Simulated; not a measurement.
# Sr2H2Br2, PBE: a self-consistent calculation at fixed positions

Program: an electronic-structure code (development build), plane waves with its own PAW datasets. The cell is a known structure type with other elements put in, at an estimated volume. It was generated, and needn't be a real material.

## Input

Lengths are in Å, energies in eV and positions fractional. Keys for the starting density, mixing and convergence are left out.

```yaml
crystal:
  lattice:
    - [4.177671, 0.0, 0.0]
    - [0.0, 4.177671, 0.0]
    - [0.0, 0.0, 8.076257]
  atoms:
    - { symbol: Sr, position: [0.0, 0.5, 0.2] }
    - { symbol: Sr, position: [0.5, 0.0, 0.8] }
    - { symbol: H, position: [0.0, 0.0, 0.0] }
    - { symbol: H, position: [0.5, 0.5, 0.0] }
    - { symbol: Br, position: [0.0, 0.5, 0.7] }
    - { symbol: Br, position: [0.5, 0.0, 0.3] }
kpoints:
  mp_grid: { grid: [4, 4, 3], shift: [0.5, 0.5, 0.5] }
magnetization:
  spin_polarized: false
scf:
  occupations: { method: fermi_dirac }
  lower_state_search: "off"
hamiltonian:
  pseudopotentials: { kind: paw }
  xc: pbe
basis:
  ecutwfc: 420
```

## Result

- Free energy: -12694.3072 eV per cell, -2115.7179 eV per atom (its zero depends on the PAW datasets)
- Energy extrapolated to zero smearing: -12694.3072 eV per cell
- Valence electrons: 36
- k-points at the start of the run: 6
- Spin: not polarised

Electrons near each atom are the smooth valence density's integral over a sphere (radii in Å: Sr 1.40, H 0.66, Br 1.40). The spheres may overlap, only waves up to 11 Å⁻¹ are summed, and the values aren't ionic charges.

| Atom | Electrons |
|---|---|
| Sr 1 | 8.00 |
| Sr 2 | 8.00 |
| H 3 | 0.63 |
| H 4 | 0.63 |
| Br 5 | 6.16 |
| Br 6 | 6.16 |

Long-wave Fourier components of the smooth valence density, as its integral over the cell times exp(-iG·r), in electrons:

| h k l | d, Å | Re | Im |
|---|---|---|---|
| 0 0 1 | 8.076 | 3.64 | 0.00 |
| 0 0 2 | 4.038 | -15.0 | 0.00 |
| 0 1 1 | 3.711 | 0.00 | 3.29 |
| 0 1 -1 | 3.711 | 0.00 | -3.29 |
| 1 0 1 | 3.711 | 0.00 | -3.29 |
| 1 0 -1 | 3.711 | 0.00 | 3.29 |
| 1 1 0 | 2.954 | -13.1 | 0.00 |
| 1 -1 0 | 2.954 | -13.1 | 0.00 |
| 0 1 2 | 2.904 | 0.00 | 8.46 |
| 0 1 -2 | 2.904 | 0.00 | -8.46 |
| 1 0 2 | 2.904 | 0.00 | -8.46 |
| 1 0 -2 | 2.904 | 0.00 | 8.46 |
| 1 1 1 | 2.774 | 0.45 | 0.00 |
| 1 1 -1 | 2.774 | 0.45 | 0.00 |

This state isn't known to be the ground state.
